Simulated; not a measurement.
# Se8Lu4Cu4, PBE +U: a self-consistent calculation at fixed positions

Program: an electronic-structure code (development build), plane waves with its own PAW datasets. The cell is a known structure type with other elements put in, at an estimated volume. It was generated, and needn't be a real material.

## Input

Lengths are in Å, energies in eV and positions fractional. Keys for the starting density, mixing and convergence are left out.

```yaml
crystal:
  lattice:
    - [6.585811, 0.0, 0.0]
    - [0.0, 7.302072, 0.0]
    - [-0.888416, 0.0, 6.925591]
  atoms:
    - { symbol: Se, position: [0.5803, 0.27443, 0.99971] }
    - { symbol: Se, position: [0.4197, 0.77443, 0.50029] }
    - { symbol: Se, position: [0.4197, 0.72557, 0.00029] }
    - { symbol: Se, position: [0.5803, 0.22557, 0.49971] }
    - { symbol: Se, position: [0.0974, 0.38968, 0.28011] }
    - { symbol: Se, position: [0.9026, 0.88968, 0.21989] }
    - { symbol: Se, position: [0.9026, 0.61032, 0.71989] }
    - { symbol: Se, position: [0.0974, 0.11032, 0.78011] }
    - { symbol: Lu, position: [0.30675, 0.04791, 0.19867] }
    - { symbol: Lu, position: [0.69325, 0.54791, 0.30133] }
    - { symbol: Lu, position: [0.69325, 0.95209, 0.80133] }
    - { symbol: Lu, position: [0.30675, 0.45209, 0.69867] }
    - { symbol: Cu, position: [0.074, 0.6609, 0.0508] }
    - { symbol: Cu, position: [0.926, 0.1609, 0.4492] }
    - { symbol: Cu, position: [0.926, 0.3391, 0.9492] }
    - { symbol: Cu, position: [0.074, 0.8391, 0.5508] }
kpoints:
  mp_grid: { grid: [3, 3, 3], shift: [0.5, 0.0, 0.0] }
magnetization:
  spin_polarized: false
scf:
  occupations: { method: fermi_dirac }
  lower_state_search: "off"
hamiltonian:
  pseudopotentials: { kind: paw }
  xc: pbe
  hubbard:
    projectors: all-electron-ortho-atomic
    sites: [{ species: Cu, l: d, u_eff: 5.13 }]
total_charge: 1
basis:
  ecutwfc: 420
```

## Result

- Free energy: -129210.9251 eV per cell, -8075.6828 eV per atom (its zero depends on the PAW datasets)
- Energy extrapolated to zero smearing: -129210.8332 eV per cell
- Valence electrons: 303
- k-points at the start of the run: 10
- Spin: not polarised

Electrons near each atom are the smooth valence density's integral over a sphere (radii in Å: Se 1.40, Lu 1.40, Cu 1.40). The spheres may overlap, only waves up to 11 Å⁻¹ are summed, and the values aren't ionic charges.

| Atom | Electrons |
|---|---|
| Se 1 | 15.12 |
| Se 2 | 15.12 |
| Se 3 | 15.12 |
| Se 4 | 15.12 |
| Se 5 | 15.12 |
| Se 6 | 15.12 |
| Se 7 | 15.12 |
| Se 8 | 15.12 |
| Lu 9 | 22.67 |
| Lu 10 | 22.67 |
| Lu 11 | 22.67 |
| Lu 12 | 22.67 |
| Cu 13 | 18.69 |
| Cu 14 | 18.69 |
| Cu 15 | 18.69 |
| Cu 16 | 18.69 |

Eigenvalues of the Hubbard occupation matrices (for one spin):

- Cu 13 3d: 0.98 0.98 0.99 0.99 0.99
- Cu 14 3d: 0.98 0.98 0.99 0.99 0.99
- Cu 15 3d: 0.98 0.98 0.99 0.99 0.99
- Cu 16 3d: 0.98 0.98 0.99 0.99 0.99

Long-wave Fourier components of the smooth valence density, as its integral over the cell times exp(-iG·r), in electrons:

| h k l | d, Å | Re | Im |
|---|---|---|---|
| 1 0 0 | 6.532 | 28.8 | 0.00 |
| 0 1 1 | 5.025 | -9.26 | 0.00 |
| 0 1 -1 | 5.025 | -9.26 | 0.00 |
| 1 1 0 | 4.869 | 8.63 | 0.00 |
| 1 -1 0 | 4.869 | -8.63 | 0.00 |
| 1 1 -1 | 4.173 | 15.5 | 0.00 |
| 1 -1 -1 | 4.173 | 15.5 | 0.00 |
| 1 1 1 | 3.816 | -63.3 | 0.00 |
| 1 -1 1 | 3.816 | -63.3 | 0.00 |
| 0 2 0 | 3.651 | -2.92 | 0.00 |
| 0 0 2 | 3.463 | -5.93 | 0.00 |
| 2 0 0 | 3.266 | 22.1 | 0.00 |
| 1 0 -2 | 3.235 | 35.0 | 0.00 |
| 0 2 1 | 3.230 | -11.3 | 0.00 |

This state isn't known to be the ground state.
